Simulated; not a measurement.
# IrCd2Na3O6, PBEsol: a self-consistent calculation at fixed positions

Program: an electronic-structure code (development build), plane waves with its own PAW datasets. The cell is strained, with displaced atoms. It was generated, and needn't be a real material.

## Input

Lengths are in Å, energies in eV and positions fractional. Keys for the starting density, mixing and convergence are left out.

```yaml
crystal:
  lattice:
    - [2.937041, 5.036503, 0.020241]
    - [2.913508, -5.02288, -0.00578]
    - [1.991719, -0.009554, -5.438976]
  atoms:
    - { symbol: Ir, position: [0.989763, 0.99525, 0.994023] }
    - { symbol: Cd, position: [0.681831, 0.335313, 0.005678] }
    - { symbol: Cd, position: [0.316132, 0.661826, 0.009685] }
    - { symbol: Na, position: [0.504551, 0.510216, 0.491126] }
    - { symbol: Na, position: [0.833687, 0.166755, 0.503872] }
    - { symbol: Na, position: [0.1733, 0.827473, 0.502228] }
    - { symbol: O, position: [0.640932, 0.936392, 0.214499] }
    - { symbol: O, position: [0.072675, 0.353446, 0.780137] }
    - { symbol: O, position: [0.352493, 0.069463, 0.800733] }
    - { symbol: O, position: [0.938251, 0.637148, 0.217006] }
    - { symbol: O, position: [0.780092, 0.783024, 0.790275] }
    - { symbol: O, position: [0.230741, 0.239435, 0.201392] }
kpoints:
  mp_grid: { grid: [4, 4, 4], shift: [0.5, 0.0, 0.0] }
magnetization:
  spin_polarized: false
scf:
  occupations: { method: fermi_dirac }
  lower_state_search: "off"
hamiltonian:
  pseudopotentials: { kind: paw }
  xc: pbesol
basis:
  ecutwfc: 420
```

## Result

- Free energy: -35958.7057 eV per cell, -2996.5588 eV per atom (its zero depends on the PAW datasets)
- Energy extrapolated to zero smearing: -35958.5849 eV per cell
- Valence electrons: 120
- k-points at the start of the run: 32
- Spin: not polarised

Electrons near each atom are the smooth valence density's integral over a sphere (radii in Å: Ir 1.40, Cd 1.40, Na 1.40, O 0.95). The spheres may overlap, only waves up to 11 Å⁻¹ are summed, and the values aren't ionic charges.

| Atom | Electrons |
|---|---|
| Ir 1 | 16.20 |
| Cd 2 | 18.69 |
| Cd 3 | 18.73 |
| Na 4 | 8.36 |
| Na 5 | 8.39 |
| Na 6 | 8.33 |
| O 7 | 5.59 |
| O 8 | 5.60 |
| O 9 | 5.58 |
| O 10 | 5.58 |
| O 11 | 5.58 |
| O 12 | 5.54 |

Long-wave Fourier components of the smooth valence density, as its integral over the cell times exp(-iG·r), in electrons:

| h k l | d, Å | Re | Im |
|---|---|---|---|
| 0 0 1 | 5.444 | 33.1 | -1.38 |
| 1 -1 0 | 5.030 | -0.66 | 1.61 |
| 1 0 0 | 4.837 | 4.25 | 0.26 |
| 0 1 0 | 4.812 | 0.30 | 0.35 |
| 1 0 1 | 4.309 | 1.96 | 2.08 |
| 0 1 1 | 4.307 | 0.31 | 1.69 |
| 1 -1 -1 | 3.704 | -3.94 | -2.34 |
| 1 -1 1 | 3.685 | -3.42 | 1.20 |
| 1 0 -1 | 3.176 | -2.14 | -1.94 |
| 0 1 -1 | 3.163 | -4.96 | -3.05 |
| 1 1 1 | 2.882 | 15.1 | 1.23 |
| 2 -1 0 | 2.871 | 12.9 | 1.32 |
| 1 -2 0 | 2.855 | 13.1 | 0.54 |
| 0 1 2 | 2.751 | -6.86 | 2.59 |

This state isn't known to be the ground state.
